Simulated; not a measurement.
# Ba8O6Bi, PBE: a self-consistent calculation at fixed positions

Program: an electronic-structure code (development build), plane waves with its own PAW datasets. The system is an isolated atom, molecule or cluster in a periodic box.

## Input

Lengths are in Å, energies in eV and positions fractional. Keys for the starting density, mixing and convergence are left out.

```yaml
crystal:
  lattice:
    - [14.605729, 0.0, 0.0]
    - [0.0, 15.682899, 0.0]
    - [0.0, 0.0, 15.940779]
  atoms:
    - { symbol: Ba, position: [0.402417207, 0.514583336, 0.2945373] }
    - { symbol: O, position: [0.505205011, 0.391519079, 0.412099904] }
    - { symbol: Ba, position: [0.678540268, 0.482229249, 0.347462359] }
    - { symbol: O, position: [0.523466384, 0.5905151, 0.396321664] }
    - { symbol: Ba, position: [0.611052056, 0.299380474, 0.522009004] }
    - { symbol: Ba, position: [0.660408586, 0.667419076, 0.532086848] }
    - { symbol: O, position: [0.649791666, 0.493925599, 0.519029141] }
    - { symbol: Ba, position: [0.342056426, 0.332597763, 0.468602468] }
    - { symbol: O, position: [0.351083938, 0.506645749, 0.479137779] }
    - { symbol: Ba, position: [0.390836345, 0.700619526, 0.478568493] }
    - { symbol: Ba, position: [0.321459732, 0.516613676, 0.652915538] }
    - { symbol: O, position: [0.477695641, 0.41013904, 0.604476833] }
    - { symbol: Ba, position: [0.597474028, 0.486384999, 0.7054627] }
    - { symbol: Bi, position: [0.500729331, 0.500689228, 0.499847927] }
    - { symbol: O, position: [0.497375056, 0.607766631, 0.590352435] }
kpoints:
  mp_grid: { grid: [1, 1, 1], shift: [0.0, 0.0, 0.0] }
magnetization:
  spin_polarized: true
scf:
  occupations: { method: gaussian, width: 0.0108 }
hamiltonian:
  pseudopotentials: { kind: paw }
  xc: pbe
basis:
  ecutwfc: 420
```

## Result

- Free energy: -63397.4990 eV per cell, -4226.4999 eV per atom (its zero depends on the PAW datasets)
- Energy extrapolated to zero smearing: -63397.4990 eV per cell
- Valence electrons: 131
- k-points at the start of the run: 1
- Spin: collinear
- Total spin moment of the cell: about 1.0 μB

Electrons near each atom are the smooth valence density's integral over a sphere (radii in Å: Ba 1.40, O 0.95, Bi 1.40). The spheres may overlap, only waves up to 11 Å⁻¹ are summed, and the values aren't ionic charges. The spin moments are the program's own, from other spheres that don't overlap.

| Atom | Electrons | Spin moment, μB |
|---|---|---|
| Ba 1 | 7.30 | 0.01 |
| O 2 | 5.56 | 0.09 |
| Ba 3 | 7.30 | 0.01 |
| O 4 | 5.56 | 0.08 |
| Ba 5 | 7.30 | 0.02 |
| Ba 6 | 7.32 | -0.02 |
| O 7 | 5.56 | 0.07 |
| Ba 8 | 7.32 | 0.02 |
| O 9 | 5.56 | 0.08 |
| Ba 10 | 7.30 | -0.02 |
| Ba 11 | 7.29 | -0.01 |
| O 12 | 5.56 | 0.08 |
| Ba 13 | 7.31 | 0.00 |
| Bi 14 | 13.06 | 0.08 |
| O 15 | 5.56 | 0.05 |

Long-wave Fourier components of the smooth valence density, as its integral over the cell times exp(-iG·r), in electrons:

| h k l | d, Å | Re | Im |
|---|---|---|---|
| 0 0 1 | 15.941 | -99.6 | 0.09 |
| 0 1 0 | 15.683 | -99.0 | 0.08 |
| 1 0 0 | 14.606 | -93.7 | 0.36 |
| 0 1 1 | 11.180 | 70.8 | -0.10 |
| 0 1 -1 | 11.180 | 72.3 | 0.07 |
| 1 0 1 | 10.769 | 71.1 | -0.49 |
| 1 0 -1 | 10.769 | 73.3 | -0.30 |
| 1 1 0 | 10.688 | 71.8 | -0.29 |
| 1 -1 0 | 10.688 | 71.6 | -0.17 |
| 1 1 1 | 8.877 | -53.5 | 0.22 |
| 1 1 -1 | 8.877 | -50.5 | 0.33 |
| 1 -1 1 | 8.877 | -54.2 | 0.48 |
| 1 -1 -1 | 8.877 | -53.3 | 0.03 |
| 0 0 2 | 7.970 | 44.3 | 0.01 |

A later search on this cell and these settings reached a state 1.9 meV per atom lower, so the state above isn't the ground state.
